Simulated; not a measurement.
# Cl2Sc2, a composed functional: a self-consistent calculation at fixed positions

Program: an electronic-structure code (development build), plane waves with its own PAW datasets. The cell is a crystal's, with a point defect. It was generated, and needn't be a real material.

## Input

Lengths are in Å, energies in eV and positions fractional. Keys for the starting density, mixing and convergence are left out.

```yaml
crystal:
  lattice:
    - [3.539928, -0.005059, 0.003903]
    - [-1.774345, 3.068488, -0.004688]
    - [-1.76142, 1.016413, 9.066574]
  atoms:
    - { symbol: Cl, position: [0.501521, 0.687035, 0.16633] }
    - { symbol: Sc, position: [0.619806, 0.345341, 0.841163] }
    - { symbol: Sc, position: [0.291043, 0.842599, 0.617921] }
    - { symbol: Cl, position: [0.781672, 0.167278, 0.363801] }
kpoints:
  mp_grid: { grid: [6, 6, 2], shift: [0.0, 0.5, 0.0] }
magnetization:
  spin_polarized: false
scf:
  occupations: { method: gaussian, width: 0.0103 }
  lower_state_search: "off"
hamiltonian:
  pseudopotentials: { kind: paw }
  xc: { exchange: { rpbe: 0.33, b88: 0.67 }, correlation: pbesol }
basis:
  ecutwfc: 420
```

## Result

- Free energy: -6461.2475 eV per cell, -1615.3119 eV per atom (its zero depends on the PAW datasets)
- Energy extrapolated to zero smearing: -6461.2474 eV per cell
- Valence electrons: 36
- k-points at the start of the run: 36
- Spin: not polarised

Electrons near each atom are the smooth valence density's integral over a sphere (radii in Å: Cl 1.28, Sc 1.40). The spheres may overlap, only waves up to 11 Å⁻¹ are summed, and the values aren't ionic charges.

| Atom | Electrons |
|---|---|
| Cl 1 | 6.08 |
| Sc 2 | 9.43 |
| Sc 3 | 9.44 |
| Cl 4 | 6.12 |

Long-wave Fourier components of the smooth valence density, as its integral over the cell times exp(-iG·r), in electrons:

| h k l | d, Å | Re | Im |
|---|---|---|---|
| 0 0 1 | 9.069 | -3.00 | 4.78 |
| 0 0 2 | 4.535 | -6.24 | -0.24 |
| 1 -1 -1 | 3.049 | -4.84 | 2.32 |
| 0 1 0 | 3.047 | 0.29 | 0.34 |
| 1 0 0 | 3.043 | -9.09 | 1.66 |
| 0 0 3 | 3.023 | -3.07 | 3.48 |
| 1 -1 0 | 2.996 | -8.13 | -2.66 |
| 0 1 1 | 2.990 | -4.94 | -3.74 |
| 1 0 -1 | 2.987 | -6.52 | 7.00 |
| 0 1 -1 | 2.797 | -7.01 | -2.15 |
| 1 -1 -2 | 2.795 | -4.31 | -0.69 |
| 1 0 1 | 2.793 | -0.48 | 1.88 |
| 1 -1 1 | 2.677 | 15.1 | -5.34 |
| 0 1 2 | 2.669 | 15.8 | -2.23 |

This state isn't known to be the ground state.
